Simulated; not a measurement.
# K4N4C4S4, r2SCAN: a self-consistent calculation at fixed positions

Program: an electronic-structure code (development build), plane waves with its own PAW datasets. The cell is disordered. It was generated, and needn't be a real material.

## Input

Lengths are in Å, energies in eV and positions fractional. Keys for the starting density, mixing and convergence are left out.

```yaml
crystal:
  lattice:
    - [7.390246, -0.325404, -0.778104]
    - [-0.635255, 6.50378, 1.695639]
    - [-0.898764, -0.123043, 7.116441]
  atoms:
    - { symbol: K, position: [0.552471, 0.124229, 0.723426] }
    - { symbol: K, position: [0.047228, 0.17987, 0.447462] }
    - { symbol: K, position: [0.580416, 0.892328, 0.267752] }
    - { symbol: K, position: [0.051631, 0.74281, 0.206303] }
    - { symbol: "N", position: [0.870859, 0.43913, 0.756774] }
    - { symbol: "N", position: [0.383722, 0.471001, 0.446239] }
    - { symbol: "N", position: [0.748397, 0.414494, 0.441325] }
    - { symbol: "N", position: [0.476412, 0.366081, 0.244765] }
    - { symbol: C, position: [0.333206, 0.597432, 0.052953] }
    - { symbol: C, position: [0.015836, 0.204599, 0.946409] }
    - { symbol: C, position: [0.42631, 0.409894, 0.906708] }
    - { symbol: C, position: [0.750605, 0.380786, 0.148069] }
    - { symbol: S, position: [0.386144, 0.686444, 0.644892] }
    - { symbol: S, position: [0.651716, 0.681482, 0.948653] }
    - { symbol: S, position: [0.838746, 0.790237, 0.685073] }
    - { symbol: S, position: [0.187563, 0.839115, 0.80799] }
kpoints:
  mp_grid: { grid: [3, 3, 3], shift: [0.5, 0.0, 0.5] }
magnetization:
  spin_polarized: false
scf:
  occupations: { method: fermi_dirac, width: 0.0118 }
  lower_state_search: "off"
hamiltonian:
  pseudopotentials: { kind: paw }
  xc: r2scan
basis:
  ecutwfc: 500
```

## Result

- Free energy: -12305.7690 eV per cell, -769.1106 eV per atom (its zero depends on the PAW datasets)
- Energy extrapolated to zero smearing: -12305.7660 eV per cell
- Valence electrons: 96
- k-points at the start of the run: 14
- Spin: not polarised

Electrons near each atom are the smooth valence density's integral over a sphere (radii in Å: K 1.40, N 1.02, C 1.06, S 1.32). The spheres may overlap, only waves up to 11 Å⁻¹ are summed, and the values aren't ionic charges.

| Atom | Electrons |
|---|---|
| K 1 | 7.86 |
| K 2 | 7.84 |
| K 3 | 7.83 |
| K 4 | 7.83 |
| N 5 | 4.21 |
| N 6 | 4.28 |
| N 7 | 4.22 |
| N 8 | 4.25 |
| C 9 | 3.11 |
| C 10 | 2.94 |
| C 11 | 3.07 |
| C 12 | 3.02 |
| S 13 | 5.07 |
| S 14 | 5.10 |
| S 15 | 5.04 |
| S 16 | 5.11 |

Long-wave Fourier components of the smooth valence density, as its integral over the cell times exp(-iG·r), in electrons:

| h k l | d, Å | Re | Im |
|---|---|---|---|
| 1 0 0 | 7.197 | -7.87 | 4.74 |
| 0 0 1 | 6.821 | -2.53 | 1.18 |
| 0 1 0 | 6.505 | -9.31 | 4.22 |
| 1 0 -1 | 5.522 | -0.46 | -0.36 |
| 0 1 1 | 5.316 | -2.66 | 11.6 |
| 1 -1 0 | 5.121 | 0.55 | -0.39 |
| 1 -1 -1 | 4.886 | -3.49 | 0.55 |
| 1 1 0 | 4.576 | 8.69 | -0.46 |
| 1 0 1 | 4.527 | -1.79 | -0.90 |
| 0 1 -1 | 4.269 | -2.60 | 4.00 |
| 1 1 1 | 3.849 | 2.90 | 0.80 |
| 1 1 -1 | 3.753 | -2.20 | 4.64 |
| 2 0 0 | 3.599 | 12.7 | -2.21 |
| 1 -1 1 | 3.595 | 1.27 | -7.55 |

This state isn't known to be the ground state.
